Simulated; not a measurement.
# Dy3Au, r2SCAN: a self-consistent calculation at fixed positions

Program: an electronic-structure code (development build), plane waves with its own PAW datasets. The system is an isolated atom, molecule or cluster in a periodic box.

## Input

Lengths are in Å, energies in eV and positions fractional. Keys for the starting density, mixing and convergence are left out.

```yaml
crystal:
  lattice:
    - [13.160475, 0.0, 0.0]
    - [0.0, 13.463305, 0.0]
    - [0.0, 0.0, 12.353391]
  atoms:
    - { symbol: Dy, position: [0.547168131, 0.526636372, 0.641409976] }
    - { symbol: Dy, position: [0.336598988, 0.32902787, 0.562092053] }
    - { symbol: Dy, position: [0.663401012, 0.588380256, 0.358590024] }
    - { symbol: Au, position: [0.361510509, 0.67097213, 0.517038597] }
kpoints:
  mp_grid: { grid: [1, 1, 1], shift: [0.0, 0.0, 0.0] }
magnetization:
  spin_polarized: false
scf:
  occupations: { method: fermi_dirac }
hamiltonian:
  pseudopotentials: { kind: paw }
  xc: r2scan
total_charge: -1
basis:
  ecutwfc: 500
```

## Result

- Free energy: -44997.5146 eV per cell, -11249.3786 eV per atom (its zero depends on the PAW datasets)
- Energy extrapolated to zero smearing: -44996.9215 eV per cell
- Valence electrons: 80
- k-points at the start of the run: 1
- Spin: not polarised

Electrons near each atom are the smooth valence density's integral over a sphere (radii in Å: Dy 1.40, Au 1.40). The spheres may overlap, only waves up to 11 Å⁻¹ are summed, and the values aren't ionic charges.

| Atom | Electrons |
|---|---|
| Dy 1 | 17.72 |
| Dy 2 | 17.74 |
| Dy 3 | 17.74 |
| Au 4 | 17.72 |

Long-wave Fourier components of the smooth valence density, as its integral over the cell times exp(-iG·r), in electrons:

| h k l | d, Å | Re | Im |
|---|---|---|---|
| 0 1 0 | 13.463 | -53.9 | 12.9 |
| 1 0 0 | 13.161 | -50.7 | -8.73 |
| 0 0 1 | 12.353 | -60.9 | 9.32 |
| 1 1 0 | 9.411 | 25.0 | -14.7 |
| 1 -1 0 | 9.411 | 47.3 | 5.07 |
| 0 1 1 | 9.102 | 48.2 | -15.2 |
| 0 1 -1 | 9.102 | 28.7 | -2.66 |
| 1 0 1 | 9.007 | 53.7 | 3.85 |
| 1 0 -1 | 9.007 | 22.2 | 26.5 |
| 1 1 1 | 7.486 | -32.2 | 16.8 |
| 1 1 -1 | 7.486 | -5.67 | -5.43 |
| 1 -1 1 | 7.486 | -37.6 | -1.33 |
| 1 -1 -1 | 7.486 | -25.7 | -16.6 |
| 0 2 0 | 6.732 | 5.35 | -21.4 |

This state isn't known to be the ground state.
